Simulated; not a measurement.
# Sn2LaNi2, PBE: a self-consistent calculation at fixed positions

Program: an electronic-structure code (development build), plane waves with its own PAW datasets. The cell matches entry 1539400 of the Crystallography Open Database, at 1.042 times its volume per atom.

## Input

Lengths are in Å, energies in eV and positions fractional. Keys for the starting density, mixing and convergence are left out.

```yaml
crystal:
  lattice:
    - [0.0, 4.522181, 0.0]
    - [4.522181, 0.0, 0.0]
    - [2.261091, 2.261091, -5.164876]
  atoms:
    - { symbol: Sn, position: [0.375, 0.375, 0.25] }
    - { symbol: Sn, position: [0.625, 0.625, 0.75] }
    - { symbol: La, position: [0.0, 0.0, 0.0] }
    - { symbol: Ni, position: [0.75, 0.25, 0.5] }
    - { symbol: Ni, position: [0.25, 0.75, 0.5] }
kpoints:
  mp_grid: { grid: [4, 4, 4], shift: [0.0, 0.0, 0.5] }
magnetization:
  spin_polarized: false
scf:
  occupations: { method: fermi_dirac }
  lower_state_search: "off"
hamiltonian:
  pseudopotentials: { kind: paw }
  xc: pbe
basis:
  ecutwfc: 420
```

## Result

- Free energy: -29980.1701 eV per cell, -5996.0340 eV per atom (its zero depends on the PAW datasets)
- Energy extrapolated to zero smearing: -29980.1004 eV per cell
- Valence electrons: 75
- k-points at the start of the run: 11
- Spin: not polarised

Electrons near each atom are the smooth valence density's integral over a sphere (radii in Å: Sn 1.40, La 1.40, Ni 1.38). The spheres may overlap, only waves up to 11 Å⁻¹ are summed, and the values aren't ionic charges.

| Atom | Electrons |
|---|---|
| Sn 1 | 12.52 |
| Sn 2 | 12.52 |
| La 3 | 8.08 |
| Ni 4 | 17.56 |
| Ni 5 | 17.56 |

Long-wave Fourier components of the smooth valence density, as its integral over the cell times exp(-iG·r), in electrons:

| h k l | d, Å | Re | Im |
|---|---|---|---|
| 0 0 1 | 5.165 | -25.1 | 0.00 |
| 0 1 0 | 4.143 | -8.35 | 0.00 |
| 0 1 1 | 4.143 | -8.35 | 0.00 |
| 1 0 0 | 4.143 | -8.35 | 0.00 |
| 1 0 1 | 4.143 | -8.35 | 0.00 |
| 1 1 1 | 3.198 | -6.54 | 0.00 |
| 1 -1 0 | 3.198 | -6.54 | 0.00 |
| 0 1 2 | 2.740 | 13.9 | 0.00 |
| 0 1 -1 | 2.740 | 13.9 | 0.00 |
| 1 0 2 | 2.740 | 13.9 | 0.00 |
| 1 0 -1 | 2.740 | 13.9 | 0.00 |
| 1 1 0 | 2.719 | 29.2 | 0.00 |
| 1 1 2 | 2.719 | 29.2 | 0.00 |
| 1 -1 1 | 2.719 | 29.2 | 0.00 |

This state isn't known to be the ground state.
